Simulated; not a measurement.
# Mg2Te4, r2SCAN: a self-consistent calculation at fixed positions

Program: an electronic-structure code (development build), plane waves with its own PAW datasets. The cell is a known structure type with other elements put in, then strained and with its atoms displaced. It was generated, and needn't be a real material.

## Input

Lengths are in Å, energies in eV and positions fractional. Keys for the starting density, mixing and convergence are left out.

```yaml
crystal:
  lattice:
    - [6.333598, -0.031265, -0.003636]
    - [-0.031265, 5.985407, -0.030941]
    - [-0.002399, -0.020417, 3.908974]
  atoms:
    - { symbol: Mg, position: [0.994939, 0.010528, 0.020961] }
    - { symbol: Mg, position: [0.524314, 0.509334, 0.512979] }
    - { symbol: Te, position: [0.314542, 0.31068, 0.020475] }
    - { symbol: Te, position: [0.193296, 0.786694, 0.480759] }
    - { symbol: Te, position: [0.668047, 0.703493, 0.992359] }
    - { symbol: Te, position: [0.810232, 0.204766, 0.50763] }
kpoints:
  mp_grid: { grid: [3, 3, 5], shift: [0.5, 0.5, 0.5] }
magnetization:
  spin_polarized: false
scf:
  occupations: { method: gaussian, width: 0.024 }
  lower_state_search: "off"
hamiltonian:
  pseudopotentials: { kind: paw }
  xc: r2scan
basis:
  ecutwfc: 500
```

## Result

- Free energy: -31831.0141 eV per cell, -5305.1690 eV per atom (its zero depends on the PAW datasets)
- Energy extrapolated to zero smearing: -31831.0129 eV per cell
- Valence electrons: 84
- k-points at the start of the run: 23
- Spin: not polarised

Electrons near each atom are the smooth valence density's integral over a sphere (radii in Å: Mg 1.40, Te 1.40). The spheres may overlap, only waves up to 11 Å⁻¹ are summed, and the values aren't ionic charges.

| Atom | Electrons |
|---|---|
| Mg 1 | 9.42 |
| Mg 2 | 9.70 |
| Te 3 | 14.18 |
| Te 4 | 14.16 |
| Te 5 | 14.28 |
| Te 6 | 14.26 |

Long-wave Fourier components of the smooth valence density, as its integral over the cell times exp(-iG·r), in electrons:

| h k l | d, Å | Re | Im |
|---|---|---|---|
| 1 0 0 | 6.333 | -2.25 | 0.91 |
| 0 1 0 | 5.985 | -2.09 | 0.52 |
| 1 -1 0 | 4.372 | 20.6 | 3.18 |
| 1 1 0 | 4.328 | 23.3 | -1.83 |
| 0 0 1 | 3.909 | -0.11 | -2.14 |
| 1 0 -1 | 3.328 | 1.66 | 0.26 |
| 1 0 1 | 3.324 | -4.93 | -2.86 |
| 0 1 -1 | 3.288 | 2.98 | 0.80 |
| 0 1 1 | 3.257 | 2.76 | -2.00 |
| 2 0 0 | 3.167 | -12.2 | -2.70 |
| 0 2 0 | 2.993 | -16.9 | -1.38 |
| 1 -1 1 | 2.924 | 31.8 | 2.00 |
| 1 1 -1 | 2.913 | -32.1 | 1.27 |
| 1 -1 -1 | 2.904 | 33.4 | 3.06 |

This state isn't known to be the ground state.
